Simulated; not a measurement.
# Sn2Zr6, a composed functional: a self-consistent calculation at fixed positions

Program: an electronic-structure code (development build), plane waves with its own PAW datasets. The cell is a known structure type with other elements put in, at an estimated volume, with no exact symmetry. It was generated, and needn't be a real material.

## Input

Lengths are in Å, energies in eV and positions fractional. Keys for the starting density, mixing and convergence are left out.

```yaml
crystal:
  lattice:
    - [5.86567759, -0.033414, -0.08078448]
    - [-0.033414, 5.68403756, 0.02940158]
    - [-0.08078448, 0.02940158, 5.77406106]
  atoms:
    - { symbol: Sn, position: [0.051664, 0.997358, 0.086099] }
    - { symbol: Sn, position: [0.46973, 0.496111, 0.486584] }
    - { symbol: Zr, position: [0.253417, 0.004596, 0.467755] }
    - { symbol: Zr, position: [0.548671, 0.780233, 0.018039] }
    - { symbol: Zr, position: [0.758128, 0.015261, 0.475261] }
    - { symbol: Zr, position: [0.446569, 0.270748, 0.980622] }
    - { symbol: Zr, position: [0.047091, 0.485079, 0.690823] }
    - { symbol: Zr, position: [0.974603, 0.445901, 0.213814] }
kpoints:
  mp_grid: { grid: [3, 3, 3], shift: [0.0, 0.0, 0.0] }
magnetization:
  spin_polarized: false
scf:
  occupations: { method: fermi_dirac }
  lower_state_search: "off"
hamiltonian:
  pseudopotentials: { kind: paw }
  xc: { exchange: slater, correlation: lda }
basis:
  ecutwfc: 420
```

## Result

- Free energy: -36223.7944 eV per cell, -4527.9743 eV per atom (its zero depends on the PAW datasets)
- Energy extrapolated to zero smearing: -36223.6312 eV per cell
- Valence electrons: 100
- k-points at the start of the run: 14
- Spin: not polarised

Electrons near each atom are the smooth valence density's integral over a sphere (radii in Å: Sn 1.40, Zr 1.40). The spheres may overlap, only waves up to 11 Å⁻¹ are summed, and the values aren't ionic charges.

| Atom | Electrons |
|---|---|
| Sn 1 | 12.65 |
| Sn 2 | 12.42 |
| Zr 3 | 10.24 |
| Zr 4 | 10.01 |
| Zr 5 | 10.06 |
| Zr 6 | 10.10 |
| Zr 7 | 10.07 |
| Zr 8 | 10.14 |

Long-wave Fourier components of the smooth valence density, as its integral over the cell times exp(-iG·r), in electrons:

| h k l | d, Å | Re | Im |
|---|---|---|---|
| 1 0 0 | 5.864 | 0.35 | -7.71 |
| 0 0 1 | 5.772 | -2.82 | -11.0 |
| 0 1 0 | 5.684 | 1.16 | -5.59 |
| 1 0 -1 | 4.172 | 0.13 | 4.88 |
| 1 -1 0 | 4.104 | 8.72 | 3.53 |
| 0 1 1 | 4.070 | 4.77 | -6.69 |
| 1 1 0 | 4.058 | 0.23 | -2.46 |
| 1 0 1 | 4.058 | 3.81 | -4.80 |
| 0 1 -1 | 4.030 | 5.04 | 8.57 |
| 1 -1 -1 | 3.388 | 4.66 | 0.01 |
| 1 1 -1 | 3.339 | 1.93 | 0.65 |
| 1 -1 1 | 3.304 | 1.68 | -8.13 |
| 1 1 1 | 3.301 | -12.8 | -10.0 |
| 2 0 0 | 2.932 | 22.0 | -2.19 |

This state isn't known to be the ground state.
